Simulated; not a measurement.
# I4Nb4Se4, PBE: a self-consistent calculation at fixed positions

Program: an electronic-structure code (development build), plane waves with its own PAW datasets. The cell is strained, with displaced atoms. It was generated, and needn't be a real material.

## Input

Lengths are in Å, energies in eV and positions fractional. Keys for the starting density, mixing and convergence are left out.

```yaml
crystal:
  lattice:
    - [-0.06412, 5.279334, 5.179692]
    - [5.251459, -0.037557, 5.153129]
    - [5.268089, 5.2694, -0.054187]
  atoms:
    - { symbol: I, position: [0.094657, 0.143703, 0.134417] }
    - { symbol: I, position: [0.622688, 0.142629, 0.141302] }
    - { symbol: I, position: [0.114302, 0.120156, 0.642905] }
    - { symbol: I, position: [0.133192, 0.628828, 0.114063] }
    - { symbol: Nb, position: [0.403509, 0.393144, 0.421762] }
    - { symbol: Nb, position: [0.755834, 0.412897, 0.413054] }
    - { symbol: Nb, position: [0.406098, 0.415794, 0.773328] }
    - { symbol: Nb, position: [0.423084, 0.762691, 0.42458] }
    - { symbol: Se, position: [0.624354, 0.632242, 0.637807] }
    - { symbol: Se, position: [0.093581, 0.65297, 0.637481] }
    - { symbol: Se, position: [0.632178, 0.620862, 0.103231] }
    - { symbol: Se, position: [0.636137, 0.0836, 0.637728] }
kpoints:
  mp_grid: { grid: [3, 3, 3], shift: [0.5, 0.5, 0.0] }
magnetization:
  spin_polarized: false
scf:
  occupations: { method: fermi_dirac, width: 0.0129 }
  lower_state_search: "off"
hamiltonian:
  pseudopotentials: { kind: paw }
  xc: pbe
basis:
  ecutwfc: 420
```

## Result

- Free energy: -70142.3474 eV per cell, -5845.1956 eV per atom (its zero depends on the PAW datasets)
- Energy extrapolated to zero smearing: -70142.3470 eV per cell
- Valence electrons: 184
- k-points at the start of the run: 14
- Spin: not polarised

Electrons near each atom are the smooth valence density's integral over a sphere (radii in Å: I 1.40, Nb 1.40, Se 1.40). The spheres may overlap, only waves up to 11 Å⁻¹ are summed, and the values aren't ionic charges.

| Atom | Electrons |
|---|---|
| I 1 | 15.14 |
| I 2 | 15.15 |
| I 3 | 15.13 |
| I 4 | 15.14 |
| Nb 5 | 11.67 |
| Nb 6 | 11.88 |
| Nb 7 | 11.81 |
| Nb 8 | 11.90 |
| Se 9 | 15.60 |
| Se 10 | 15.27 |
| Se 11 | 15.30 |
| Se 12 | 15.26 |

Long-wave Fourier components of the smooth valence density, as its integral over the cell times exp(-iG·r), in electrons:

| h k l | d, Å | Re | Im |
|---|---|---|---|
| 1 0 0 | 6.111 | -22.0 | -1.42 |
| 0 0 1 | 6.096 | -22.5 | -1.40 |
| 0 1 0 | 6.069 | -23.4 | -4.42 |
| 1 1 1 | 6.012 | -18.9 | 2.62 |
| 1 0 1 | 5.293 | 18.1 | -0.69 |
| 0 1 1 | 5.291 | 1.86 | 0.15 |
| 1 1 0 | 5.193 | 17.6 | 0.38 |
| 1 -1 0 | 3.759 | 8.84 | 2.19 |
| 1 0 -1 | 3.735 | 7.12 | -1.71 |
| 1 1 2 | 3.725 | 5.75 | -3.94 |
| 0 1 -1 | 3.717 | 8.02 | -3.94 |
| 2 1 1 | 3.697 | 6.84 | -2.37 |
| 1 2 1 | 3.678 | 4.59 | -6.19 |
| 1 -1 -1 | 3.205 | 2.59 | -8.24 |

This state isn't known to be the ground state.
